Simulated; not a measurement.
# Ba2CoMoO6, HSE06: a self-consistent calculation at fixed positions

Program: an electronic-structure code (development build), plane waves with its own PAW datasets. The cell is a known structure type with other elements put in, then strained and with its atoms displaced. It was generated, and needn't be a real material.

## Input

Lengths are in Å, energies in eV and positions fractional. Keys for the starting density, mixing and convergence are left out.

```yaml
crystal:
  lattice:
    - [-0.055271, 4.140744, 4.097669]
    - [3.984724, -0.03721, 4.079608]
    - [3.971659, 4.109618, -0.024145]
  atoms:
    - { symbol: Ba, position: [0.254024, 0.253714, 0.237315] }
    - { symbol: Ba, position: [0.751688, 0.743284, 0.754308] }
    - { symbol: Co, position: [0.505219, 0.483654, 0.50448] }
    - { symbol: Mo, position: [0.998234, 0.010978, 0.997517] }
    - { symbol: O, position: [0.740574, 0.252346, 0.246971] }
    - { symbol: O, position: [0.244736, 0.752592, 0.248926] }
    - { symbol: O, position: [0.251462, 0.760322, 0.748919] }
    - { symbol: O, position: [0.752792, 0.242697, 0.757075] }
    - { symbol: O, position: [0.23854, 0.24648, 0.758576] }
    - { symbol: O, position: [0.760489, 0.748586, 0.235987] }
kpoints:
  mp_grid: { grid: [2, 2, 2], shift: [0, 0, 0] }
magnetization:
  spin_polarized: false
scf:
  occupations: { method: fermi_dirac }
hamiltonian:
  pseudopotentials: { kind: paw }
  xc: hse06
basis:
  ecutwfc: 420
```

## Result

The hybrid ran on the mesh above. Its free energy and density were then corrected to a 4×4×4 mesh, by adding the change that a PBE run showed between the two meshes.

- Free energy: -25399.6064 eV per cell, -2539.9606 eV per atom (its zero depends on the PAW datasets)
- Valence electrons: 87
- k-points at the start of the run: 8
- Spin: not polarised

Electrons near each atom are the smooth valence density's integral over a sphere (radii in Å: Ba 1.40, Co 1.39, Mo 1.40, O 0.95). The spheres may overlap, only waves up to 11 Å⁻¹ are summed, and the values aren't ionic charges.

| Atom | Electrons |
|---|---|
| Ba 1 | 7.37 |
| Ba 2 | 7.37 |
| Co 3 | 16.64 |
| Mo 4 | 13.00 |
| O 5 | 5.72 |
| O 6 | 5.66 |
| O 7 | 5.69 |
| O 8 | 5.69 |
| O 9 | 5.71 |
| O 10 | 5.66 |

Long-wave Fourier components of the smooth valence density, as its integral over the cell times exp(-iG·r), in electrons:

| h k l | d, Å | Re | Im |
|---|---|---|---|
| 1 0 0 | 4.754 | -3.70 | 0.59 |
| 0 1 0 | 4.726 | -3.95 | -2.14 |
| 0 0 1 | 4.706 | -2.51 | 0.57 |
| 1 1 1 | 4.668 | -3.49 | -1.00 |
| 1 0 1 | 4.143 | 23.3 | 0.03 |
| 1 1 0 | 4.101 | 23.3 | 0.41 |
| 0 1 1 | 4.005 | 23.2 | 0.74 |
| 0 1 -1 | 2.917 | 16.9 | 0.13 |
| 2 1 1 | 2.912 | 17.0 | -0.36 |
| 1 -1 0 | 2.904 | 16.8 | -1.89 |
| 1 0 -1 | 2.880 | 16.9 | -0.13 |
| 1 1 2 | 2.856 | 16.6 | 0.75 |
| 1 2 1 | 2.850 | 16.5 | 1.22 |
| 2 0 1 | 2.501 | -6.04 | 1.27 |

This state isn't known to be the ground state.
